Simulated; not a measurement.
# S8Pr6, r2SCAN: a self-consistent calculation at fixed positions

Program: an electronic-structure code (development build), plane waves with its own PAW datasets. The cell is a slab in vacuum. It was generated, and needn't be a real material.

## Input

Lengths are in Å, energies in eV and positions fractional. Keys for the starting density, mixing and convergence are left out.

```yaml
crystal:
  lattice:
    - [7.543115, 0.0, 0.0]
    - [-2.543963, 7.117274, 0.0]
    - [0.0, 0.0, 22.40910283]
  atoms:
    - { symbol: S, position: [0.125823, 0.120287, 0.42768647] }
    - { symbol: S, position: [0.876135, 0.538099, 0.37931014] }
    - { symbol: S, position: [0.360444, 0.869864, 0.47282477] }
    - { symbol: S, position: [0.783134, 0.61885, 0.51937862] }
    - { symbol: S, position: [0.364534, 0.537201, 0.38074802] }
    - { symbol: S, position: [0.37431, 0.389087, 0.56227154] }
    - { symbol: S, position: [0.777877, 0.125262, 0.51714361] }
    - { symbol: S, position: [0.103842, 0.628908, 0.60853573] }
    - { symbol: Pr, position: [0.082339, 0.480247, 0.48048414] }
    - { symbol: Pr, position: [0.098982, 0.986876, 0.54495877] }
    - { symbol: Pr, position: [0.719191, 0.851543, 0.41401467] }
    - { symbol: Pr, position: [0.707592, 0.34272, 0.62068986] }
    - { symbol: Pr, position: [0.52682, 0.281052, 0.45098453] }
    - { symbol: Pr, position: [0.52787, 0.79154, 0.58289334] }
kpoints:
  mp_grid: { grid: [3, 3, 1], shift: [0.5, 0.5, 0.0] }
magnetization:
  spin_polarized: false
scf:
  occupations: { method: fermi_dirac }
hamiltonian:
  pseudopotentials: { kind: paw }
  xc: r2scan
efield:
  axis: 3
  dipole_correction: true
basis:
  ecutwfc: 500
```

## Result

- Free energy: -48953.4361 eV per cell, -3496.6740 eV per atom (its zero depends on the PAW datasets)
- Energy extrapolated to zero smearing: -48952.3799 eV per cell
- Valence electrons: 126
- k-points at the start of the run: 5
- Spin: not polarised

Electrons near each atom are the smooth valence density's integral over a sphere (radii in Å: S 1.32, Pr 1.40). The spheres may overlap, only waves up to 11 Å⁻¹ are summed, and the values aren't ionic charges.

| Atom | Electrons |
|---|---|
| S 1 | 5.30 |
| S 2 | 5.17 |
| S 3 | 5.34 |
| S 4 | 5.36 |
| S 5 | 5.16 |
| S 6 | 5.34 |
| S 7 | 5.39 |
| S 8 | 5.26 |
| Pr 9 | 10.28 |
| Pr 10 | 10.34 |
| Pr 11 | 10.26 |
| Pr 12 | 10.35 |
| Pr 13 | 10.29 |
| Pr 14 | 10.34 |

Long-wave Fourier components of the smooth valence density, as its integral over the cell times exp(-iG·r), in electrons:

| h k l | d, Å | Re | Im |
|---|---|---|---|
| 0 0 1 | 22.409 | -110 | 2.17 |
| 0 0 2 | 11.205 | 70.0 | -2.74 |
| 0 0 3 | 7.470 | -25.3 | 1.30 |
| 0 1 0 | 7.117 | -9.85 | 2.22 |
| 1 0 0 | 7.103 | -4.62 | 7.84 |
| 0 1 1 | 6.783 | 7.34 | -1.28 |
| 0 1 -1 | 6.783 | 4.79 | -1.63 |
| 1 0 1 | 6.771 | 2.00 | -6.44 |
| 1 0 -1 | 6.771 | 4.50 | -3.60 |
| 1 -1 0 | 6.173 | -1.50 | -1.55 |
| 0 1 2 | 6.008 | 2.23 | -0.77 |
| 0 1 -2 | 6.008 | 2.53 | -0.45 |
| 1 0 2 | 5.999 | 1.17 | 0.11 |
| 1 0 -2 | 5.999 | -0.47 | -3.31 |

This state isn't known to be the ground state.
